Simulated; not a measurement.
# NiO, a composed functional: a self-consistent calculation at fixed positions

Program: an electronic-structure code (development build), plane waves with its own PAW datasets. The cell is a crystal's, with a point defect. It was generated, and needn't be a real material.

## Input

Lengths are in Å, energies in eV and positions fractional. Keys for the starting density, mixing and convergence are left out.

```yaml
crystal:
  lattice:
    - [0.04619, 2.734745, 0.026825]
    - [2.34332, -1.327361, 0.055613]
    - [-1.688457, -0.06952, -4.731454]
  atoms:
    - { symbol: Ni, position: [0.980125, 0.006446, 0.003023] }
    - { symbol: O, position: [0.730679, 0.459407, 0.223873] }
kpoints:
  mp_grid: { grid: [8, 8, 4], shift: [0.0, 0.0, 0.0] }
magnetization:
  spin_polarized: true
scf:
  occupations: { method: fermi_dirac }
hamiltonian:
  pseudopotentials: { kind: paw }
  xc:
    exchange: { pbe: { weight: 1.0, kappa: 0.867, mu: 0.2094 } }
    correlation: pbe
basis:
  ecutwfc: 420
```

## Result

- Free energy: -6400.8690 eV per cell, -3200.4345 eV per atom (its zero depends on the PAW datasets)
- Energy extrapolated to zero smearing: -6400.8403 eV per cell
- Valence electrons: 24
- k-points at the start of the run: 132
- Spin: collinear, with every site's spin moment under 0.01 μB

Electrons near each atom are the smooth valence density's integral over a sphere (radii in Å: Ni 1.38, O 0.95). The spheres may overlap, only waves up to 11 Å⁻¹ are summed, and the values aren't ionic charges.

| Atom | Electrons |
|---|---|
| Ni 1 | 18.12 |
| O 2 | 5.56 |

Long-wave Fourier components of the smooth valence density, as its integral over the cell times exp(-iG·r), in electrons:

| h k l | d, Å | Re | Im |
|---|---|---|---|
| 0 0 1 | 4.680 | 16.5 | -5.53 |
| 0 1 -1 | 2.351 | 12.1 | -3.81 |
| 1 0 0 | 2.350 | 11.2 | 5.00 |
| 0 0 2 | 2.340 | 8.44 | -1.60 |
| 1 0 -1 | 2.301 | 7.99 | 1.83 |
| 1 -1 0 | 2.297 | 11.0 | -1.53 |
| 1 -1 1 | 2.221 | 7.84 | 1.55 |
| 0 1 0 | 2.205 | 8.04 | -1.34 |
| 0 1 -2 | 2.010 | 13.4 | -0.22 |
| 1 0 1 | 1.944 | 12.9 | 1.85 |
| 1 -1 -1 | 1.933 | 12.7 | 1.07 |
| 1 0 -2 | 1.864 | 9.20 | -0.97 |
| 1 -1 2 | 1.804 | 9.00 | 3.68 |
| 0 1 1 | 1.763 | 8.37 | 1.62 |

This state isn't known to be the ground state.
